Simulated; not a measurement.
# Cr8Ta4, a composed functional: a self-consistent calculation at fixed positions

Program: an electronic-structure code (development build), plane waves with its own PAW datasets. The cell is a slab in vacuum. It was generated, and needn't be a real material.

## Input

Lengths are in Å, energies in eV and positions fractional. Keys for the starting density, mixing and convergence are left out.

```yaml
crystal:
  lattice:
    - [16.988791, 0.0, 0.0]
    - [-0.670895, -4.920001, 0.0]
    - [0.0, 0.0, 18.58451533]
  atoms:
    - { symbol: Cr, position: [0.46075, 0.710345, 0.48891734] }
    - { symbol: Cr, position: [0.69729, 0.058558, 0.48685641] }
    - { symbol: Cr, position: [0.942726, 0.240119, 0.48903396] }
    - { symbol: Cr, position: [0.190093, 0.147284, 0.46510567] }
    - { symbol: Cr, position: [0.932711, 0.744519, 0.49979231] }
    - { symbol: Cr, position: [0.688568, 0.569132, 0.46637098] }
    - { symbol: Ta, position: [0.524023, 0.221964, 0.46844948] }
    - { symbol: Ta, position: [0.273678, 0.653274, 0.45737001] }
    - { symbol: Ta, position: [0.358776, 0.208849, 0.51346711] }
    - { symbol: Ta, position: [0.088043, 0.494492, 0.49770263] }
    - { symbol: Cr, position: [0.589554, 0.779668, 0.54262999] }
    - { symbol: Cr, position: [0.826804, 0.980535, 0.49581025] }
  symmetry: { detect: false, time_reversal: true }
kpoints:
  mp_grid: { grid: [1, 4, 1], shift: [0.0, 0.5, 0.0] }
magnetization:
  spin_polarized: true
scf:
  occupations: { method: fermi_dirac }
  lower_state_search: "off"
hamiltonian:
  pseudopotentials: { kind: paw }
  xc:
    exchange: { pbe: { weight: 1.0, kappa: 0.945, mu: 0.1816 } }
    correlation: { lyp: 1.0 }
efield:
  axis: 3
  dipole_correction: true
  amplitude: 0.143
basis:
  ecutwfc: 420
```

## Result

- Free energy: -66378.0365 eV per cell, -5531.5030 eV per atom (its zero depends on the PAW datasets)
- Energy extrapolated to zero smearing: -66377.6922 eV per cell
- Valence electrons: 164
- k-points at the start of the run: 2
- Spin: collinear
- Total spin moment of the cell: about 2.7 μB

Electrons near each atom are the smooth valence density's integral over a sphere (radii in Å: Cr 1.40, Ta 1.40). The spheres may overlap, only waves up to 11 Å⁻¹ are summed, and the values aren't ionic charges. The spin moments are the program's own, from other spheres that don't overlap.

| Atom | Electrons | Spin moment, μB |
|---|---|---|
| Cr 1 | 13.17 | 2.52 |
| Cr 2 | 13.36 | 2.71 |
| Cr 3 | 13.39 | 2.29 |
| Cr 4 | 13.00 | 3.03 |
| Cr 5 | 13.18 | 2.77 |
| Cr 6 | 13.07 | -3.20 |
| Ta 7 | 10.92 | 0.10 |
| Ta 8 | 10.86 | -0.62 |
| Ta 9 | 10.87 | -0.62 |
| Ta 10 | 10.90 | -1.02 |
| Cr 11 | 13.20 | -2.68 |
| Cr 12 | 13.47 | -2.45 |

Long-wave Fourier components of the smooth valence density, as its integral over the cell times exp(-iG·r), in electrons:

| h k l | d, Å | Re | Im |
|---|---|---|---|
| 0 0 1 | 18.584 | -159 | -10.8 |
| 1 0 0 | 16.833 | -9.34 | 12.6 |
| 1 0 1 | 12.476 | 5.70 | -13.6 |
| 1 0 -1 | 12.476 | 11.1 | -12.0 |
| 0 0 2 | 9.292 | 147 | 20.1 |
| 2 0 0 | 8.416 | 1.90 | -1.53 |
| 1 0 2 | 8.135 | -1.05 | 14.8 |
| 1 0 -2 | 8.135 | -10.6 | 11.9 |
| 2 0 1 | 7.667 | -3.19 | 6.31 |
| 2 0 -1 | 7.667 | -1.32 | -4.68 |
| 2 0 2 | 6.238 | 5.05 | -9.00 |
| 2 0 -2 | 6.238 | 1.40 | 11.4 |
| 0 0 3 | 6.195 | -128 | -27.0 |
| 1 0 3 | 5.814 | -3.68 | -16.0 |

This state isn't known to be the ground state.
